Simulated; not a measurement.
# Sb2Te2S, PBE0: a self-consistent calculation at fixed positions

Program: an electronic-structure code (development build), plane waves with its own PAW datasets. The cell is a crystal's, with a point defect. It was generated, and needn't be a real material.

## Input

Lengths are in Å, energies in eV and positions fractional. Keys for the starting density, mixing and convergence are left out.

```yaml
crystal:
  lattice:
    - [2.164523, 3.62938, 0.006912]
    - [-2.182183, 3.639576, -0.058077]
    - [0.16074, -2.493371, 10.231288]
  atoms:
    - { symbol: Sb, position: [0.40271, 0.394045, 0.195131] }
    - { symbol: Sb, position: [0.659772, 0.498146, 0.819825] }
    - { symbol: Te, position: [0.793044, 0.696389, 0.357517] }
    - { symbol: Te, position: [0.305528, 0.058123, 0.674948] }
    - { symbol: S, position: [0.938523, 0.968213, 0.009348] }
kpoints:
  mp_grid: { grid: [2, 2, 1], shift: [0, 0, 0] }
magnetization:
  spin_polarized: false
scf:
  occupations: { method: cold, width: 0.0688 }
hamiltonian:
  pseudopotentials: { kind: paw }
  xc: pbe0
basis:
  ecutwfc: 420
```

## Result

The hybrid ran on the mesh above. Its free energy and density were then corrected to a 5×5×2 mesh, by adding the change that a PBE run showed between the two meshes.

- Free energy: -27845.4698 eV per cell, -5569.0940 eV per atom (its zero depends on the PAW datasets)
- Valence electrons: 68
- k-points at the start of the run: 4
- Spin: not polarised

Electrons near each atom are the smooth valence density's integral over a sphere (radii in Å: Sb 1.40, Te 1.40, S 1.32). The spheres may overlap, only waves up to 11 Å⁻¹ are summed, and the values aren't ionic charges.

| Atom | Electrons |
|---|---|
| Sb 1 | 12.83 |
| Sb 2 | 12.87 |
| Te 3 | 14.11 |
| Te 4 | 14.12 |
| S 5 | 5.12 |

Long-wave Fourier components of the smooth valence density, as its integral over the cell times exp(-iG·r), in electrons:

| h k l | d, Å | Re | Im |
|---|---|---|---|
| 0 0 1 | 10.210 | 0.06 | 0.81 |
| 0 0 2 | 5.105 | -22.7 | 3.25 |
| 1 0 0 | 3.703 | -11.4 | 4.32 |
| 0 1 0 | 3.695 | -8.03 | 0.69 |
| 0 1 -1 | 3.658 | -11.7 | -16.2 |
| 1 1 -1 | 3.615 | -7.36 | 1.48 |
| 1 0 -1 | 3.602 | -6.25 | 3.94 |
| 1 1 0 | 3.525 | -6.69 | -5.77 |
| 0 0 3 | 3.403 | 5.02 | -4.24 |
| 1 0 1 | 3.373 | 1.94 | -1.82 |
| 0 1 1 | 3.316 | -0.35 | 3.60 |
| 1 1 -2 | 3.301 | -3.27 | 6.96 |
| 0 1 -2 | 3.238 | 25.3 | 18.8 |
| 1 0 -2 | 3.155 | 38.7 | -2.37 |

This state isn't known to be the ground state.
